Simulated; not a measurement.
# F6KYCs2, a composed functional: a self-consistent calculation at fixed positions

Program: an electronic-structure code (development build), plane waves with its own PAW datasets. The cell matches entry 1539460 of the Crystallography Open Database, at 1.037 times its volume per atom.

## Input

Lengths are in Å, energies in eV and positions fractional. Keys for the starting density, mixing and convergence are left out.

```yaml
crystal:
  lattice:
    - [0.0, 4.780171, 4.780171]
    - [4.780171, 0.0, 4.780171]
    - [4.780171, 4.780171, 0.0]
  atoms:
    - { symbol: F, position: [0.775, 0.225, 0.225] }
    - { symbol: F, position: [0.225, 0.775, 0.225] }
    - { symbol: F, position: [0.225, 0.775, 0.775] }
    - { symbol: F, position: [0.775, 0.225, 0.775] }
    - { symbol: F, position: [0.225, 0.225, 0.775] }
    - { symbol: F, position: [0.775, 0.775, 0.225] }
    - { symbol: K, position: [0.5, 0.5, 0.5] }
    - { symbol: "Y", position: [0.0, 0.0, 0.0] }
    - { symbol: Cs, position: [0.25, 0.25, 0.25] }
    - { symbol: Cs, position: [0.75, 0.75, 0.75] }
kpoints:
  mp_grid: { grid: [3, 3, 3], shift: [0.0, 0.0, 0.0] }
magnetization:
  spin_polarized: false
scf:
  occupations: { method: fermi_dirac, width: 0.0486 }
  lower_state_search: "off"
hamiltonian:
  pseudopotentials: { kind: paw }
  xc: { exchange: { b88: 0.44, pbe: 0.56 }, correlation: pbe }
basis:
  ecutwfc: 420
```

## Result

- Free energy: -21627.1143 eV per cell, -2162.7114 eV per atom (its zero depends on the PAW datasets)
- Energy extrapolated to zero smearing: -21627.1143 eV per cell
- Valence electrons: 80
- k-points at the start of the run: 4
- Spin: not polarised

Electrons near each atom are the smooth valence density's integral over a sphere (radii in Å: F 0.96, K 1.40, Y 1.40, Cs 1.40). The spheres may overlap, only waves up to 11 Å⁻¹ are summed, and the values aren't ionic charges.

| Atom | Electrons |
|---|---|
| F 1 | 6.71 |
| F 2 | 6.71 |
| F 3 | 6.71 |
| F 4 | 6.71 |
| F 5 | 6.71 |
| F 6 | 6.71 |
| K 7 | 7.87 |
| Y 8 | 9.19 |
| Cs 9 | 6.68 |
| Cs 10 | 6.68 |

Long-wave Fourier components of the smooth valence density, as its integral over the cell times exp(-iG·r), in electrons:

| h k l | d, Å | Re | Im |
|---|---|---|---|
| 0 0 1 | 5.520 | 7.28 | 0.00 |
| 0 1 0 | 5.520 | 7.28 | 0.00 |
| 1 0 0 | 5.520 | 7.28 | 0.00 |
| 1 1 1 | 5.520 | 7.28 | 0.00 |
| 0 1 1 | 4.780 | 17.1 | 0.00 |
| 1 0 1 | 4.780 | 17.1 | 0.00 |
| 1 1 0 | 4.780 | 17.1 | 0.00 |
| 0 1 -1 | 3.380 | 8.37 | 0.00 |
| 1 0 -1 | 3.380 | 8.37 | 0.00 |
| 1 1 2 | 3.380 | 8.37 | 0.00 |
| 1 2 1 | 3.380 | 8.37 | 0.00 |
| 1 -1 0 | 3.380 | 8.37 | 0.00 |
| 2 1 1 | 3.380 | 8.37 | 0.00 |
| 0 1 2 | 2.883 | -1.37 | 0.00 |

This state isn't known to be the ground state.
